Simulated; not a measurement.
# CdCo2NiN, BLYP: a self-consistent calculation at fixed positions

Program: an electronic-structure code (development build), plane waves with its own PAW datasets. The cell is a crystal's, with a point defect. It was generated, and needn't be a real material.

## Input

Lengths are in Å, energies in eV and positions fractional. Keys for the starting density, mixing and convergence are left out.

```yaml
crystal:
  lattice:
    - [3.798633, 0.01544, -0.004887]
    - [0.01544, 3.80139, -0.004911]
    - [-0.004887, -0.004911, 3.792676]
  atoms:
    - { symbol: Cd, position: [0.022209, 0.013594, 0.028563] }
    - { symbol: Co, position: [0.029611, 0.486021, 0.484824] }
    - { symbol: Co, position: [0.468402, 0.045135, 0.540853] }
    - { symbol: Ni, position: [0.474306, 0.47018, 0.948341] }
    - { symbol: "N", position: [0.52108, 0.473324, 0.470339] }
kpoints:
  mp_grid: { grid: [5, 5, 5], shift: [0.5, 0.5, 0.5] }
magnetization:
  spin_polarized: false
scf:
  occupations: { method: fermi_dirac }
  lower_state_search: "off"
hamiltonian:
  pseudopotentials: { kind: paw }
  xc: blyp
basis:
  ecutwfc: 420
```

## Result

- Free energy: -24770.3203 eV per cell, -4954.0641 eV per atom (its zero depends on the PAW datasets)
- Energy extrapolated to zero smearing: -24770.2323 eV per cell
- Valence electrons: 77
- k-points at the start of the run: 63
- Spin: not polarised

Electrons near each atom are the smooth valence density's integral over a sphere (radii in Å: Cd 1.40, Co 1.39, Ni 1.38, N 1.02). The spheres may overlap, only waves up to 11 Å⁻¹ are summed, and the values aren't ionic charges.

| Atom | Electrons |
|---|---|
| Cd 1 | 19.17 |
| Co 2 | 17.39 |
| Co 3 | 17.72 |
| Ni 4 | 18.43 |
| N 5 | 5.31 |

Long-wave Fourier components of the smooth valence density, as its integral over the cell times exp(-iG·r), in electrons:

| h k l | d, Å | Re | Im |
|---|---|---|---|
| 0 1 0 | 3.801 | -3.65 | -9.94 |
| 1 0 0 | 3.799 | -3.27 | -9.43 |
| 0 0 1 | 3.793 | -1.83 | 3.56 |
| 1 1 0 | 2.698 | 3.50 | 3.95 |
| 0 1 -1 | 2.688 | 2.56 | 3.13 |
| 1 0 -1 | 2.687 | 1.76 | 10.2 |
| 0 1 1 | 2.681 | 5.06 | -0.18 |
| 1 0 1 | 2.680 | 3.40 | -9.38 |
| 1 -1 0 | 2.676 | 6.11 | -4.24 |
| 1 1 -1 | 2.202 | 39.7 | -0.07 |
| 1 1 1 | 2.195 | 36.0 | -1.05 |
| 1 -1 1 | 2.187 | 38.5 | 1.74 |
| 1 -1 -1 | 2.187 | 35.8 | 1.78 |
| 0 2 0 | 1.901 | 36.4 | -0.60 |

This state isn't known to be the ground state.
